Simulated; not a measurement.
# Ni5Y, PBE: a self-consistent calculation at fixed positions

Program: an electronic-structure code (development build), plane waves with its own PAW datasets. The cell matches entry 1523226 of the Crystallography Open Database, at 1.044 times its volume per atom.

## Input

Lengths are in Å, energies in eV and positions fractional. Keys for the starting density, mixing and convergence are left out.

```yaml
crystal:
  lattice:
    - [4.95289141, 0.0, 0.0]
    - [-2.47644571, 4.28932771, 0.0]
    - [0.0, 0.0, 4.02378051]
  atoms:
    - { symbol: Ni, position: [0.3333, 0.6667, 0.0], spin: 2, spin_axis: [0.0, 0.0, 1.0] }
    - { symbol: Ni, position: [0.6666, 0.3333, 0.0], spin: 2, spin_axis: [0.0, 0.0, 1.0] }
    - { symbol: "Y", position: [0.0, 0.0, 0.0] }
    - { symbol: Ni, position: [0.5, 0.0, 0.5], spin: 2, spin_axis: [0.0, 0.0, 1.0] }
    - { symbol: Ni, position: [0.5, 0.5, 0.5], spin: 2, spin_axis: [0.0, 0.0, 1.0] }
    - { symbol: Ni, position: [0.0, 0.5, 0.5], spin: 2, spin_axis: [0.0, 0.0, 1.0] }
kpoints:
  mp_grid: { grid: [4, 4, 5], shift: [0.0, 0.0, 0.0] }
magnetization:
  noncollinear: true
  spin_orbit: false
scf:
  occupations: { method: fermi_dirac, width: 0.0727 }
hamiltonian:
  pseudopotentials: { kind: paw }
  xc: pbe
basis:
  ecutwfc: 420
```

## Result

- Free energy: -33049.2255 eV per cell, -5508.2042 eV per atom (its zero depends on the PAW datasets)
- Energy extrapolated to zero smearing: -33049.1508 eV per cell
- Valence electrons: 101
- k-points at the start of the run: 21
- Spin: spinor wavefunctions, with every site's spin moment under 0.01 μB

Electrons near each atom are the smooth valence density's integral over a sphere (radii in Å: Ni 1.38, Y 1.40). The spheres may overlap, only waves up to 11 Å⁻¹ are summed, and the values aren't ionic charges.

| Atom | Electrons |
|---|---|
| Ni 1 | 17.80 |
| Ni 2 | 17.80 |
| Y 3 | 8.87 |
| Ni 4 | 17.78 |
| Ni 5 | 17.78 |
| Ni 6 | 17.78 |

Long-wave Fourier components of the smooth valence density, as its integral over the cell times exp(-iG·r), in electrons:

| h k l | d, Å | Re | Im |
|---|---|---|---|
| 1 0 0 | 4.289 | -23.8 | 0.00 |
| 1 -1 0 | 4.289 | -23.8 | 0.00 |
| 0 1 0 | 4.289 | -23.8 | 0.00 |
| 0 0 1 | 4.024 | -8.23 | 0.00 |
| 1 0 1 | 2.935 | 5.09 | 0.00 |
| 1 0 -1 | 2.935 | 5.09 | 0.00 |
| 1 -1 1 | 2.935 | 5.09 | 0.00 |
| 1 -1 -1 | 2.935 | 5.09 | 0.00 |
| 0 1 1 | 2.935 | 5.10 | 0.00 |
| 0 1 -1 | 2.935 | 5.10 | 0.00 |
| 2 -1 0 | 2.476 | 16.2 | 0.02 |
| 1 1 0 | 2.476 | 16.2 | 0.01 |
| 1 -2 0 | 2.476 | 16.2 | 0.01 |
| 2 0 0 | 2.145 | 25.2 | -0.01 |

A later search on this cell and these settings reached a state 2.3 meV per atom lower, so the state above isn't the ground state.
